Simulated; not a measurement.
# B2Ir3Hf, PBE: a self-consistent calculation at fixed positions

Program: an electronic-structure code (development build), plane waves with its own PAW datasets. The cell is a known structure type with other elements put in, then strained and with its atoms displaced. It was generated, and needn't be a real material.

## Input

Lengths are in Å, energies in eV and positions fractional. Keys for the starting density, mixing and convergence are left out.

```yaml
crystal:
  lattice:
    - [2.533101, 4.38821, -0.006132]
    - [-2.551756, 4.39898, 0.017066]
    - [-0.014552, 0.00396, 3.138554]
  atoms:
    - { symbol: B, position: [0.3393, 0.329857, 0.999438] }
    - { symbol: B, position: [0.66589, 0.665995, 0.004307] }
    - { symbol: Ir, position: [0.495903, 0.498021, 0.483097] }
    - { symbol: Ir, position: [0.501269, 0.998483, 0.503044] }
    - { symbol: Ir, position: [0.000673, 0.501633, 0.509996] }
    - { symbol: Hf, position: [0.992316, 0.003903, 0.995233] }
kpoints:
  mp_grid: { grid: [4, 4, 6], shift: [0.0, 0.0, 0.0] }
magnetization:
  spin_polarized: false
scf:
  occupations: { method: fermi_dirac, width: 0.0393 }
  lower_state_search: "off"
hamiltonian:
  pseudopotentials: { kind: paw }
  xc: pbe
basis:
  ecutwfc: 420
```

## Result

- Free energy: -51841.1547 eV per cell, -8640.1924 eV per atom (its zero depends on the PAW datasets)
- Energy extrapolated to zero smearing: -51841.1484 eV per cell
- Valence electrons: 83
- k-points at the start of the run: 52
- Spin: not polarised

Electrons near each atom are the smooth valence density's integral over a sphere (radii in Å: B 1.15, Ir 1.40, Hf 1.40). The spheres may overlap, only waves up to 11 Å⁻¹ are summed, and the values aren't ionic charges.

| Atom | Electrons |
|---|---|
| B 1 | 3.56 |
| B 2 | 3.50 |
| Ir 3 | 16.86 |
| Ir 4 | 16.84 |
| Ir 5 | 16.83 |
| Hf 6 | 24.00 |

Long-wave Fourier components of the smooth valence density, as its integral over the cell times exp(-iG·r), in electrons:

| h k l | d, Å | Re | Im |
|---|---|---|---|
| 0 1 0 | 4.409 | 5.97 | -0.45 |
| 1 1 0 | 4.394 | 5.97 | 1.19 |
| 1 0 0 | 4.393 | 5.86 | 0.77 |
| 0 0 1 | 3.138 | -10.3 | 0.25 |
| 0 1 1 | 2.568 | 22.7 | 0.56 |
| 1 0 -1 | 2.562 | 22.6 | -0.81 |
| 1 1 1 | 2.557 | 22.7 | -1.17 |
| 1 1 -1 | 2.551 | 22.6 | 1.06 |
| 0 1 -1 | 2.546 | 22.4 | -1.45 |
| 1 0 1 | 2.546 | 22.4 | 2.68 |
| 1 2 0 | 2.543 | 8.99 | -0.72 |
| 1 -1 0 | 2.542 | 8.95 | 1.26 |
| 2 1 0 | 2.533 | 8.94 | 0.63 |
| 0 2 0 | 2.204 | 32.9 | -0.51 |

This state isn't known to be the ground state.
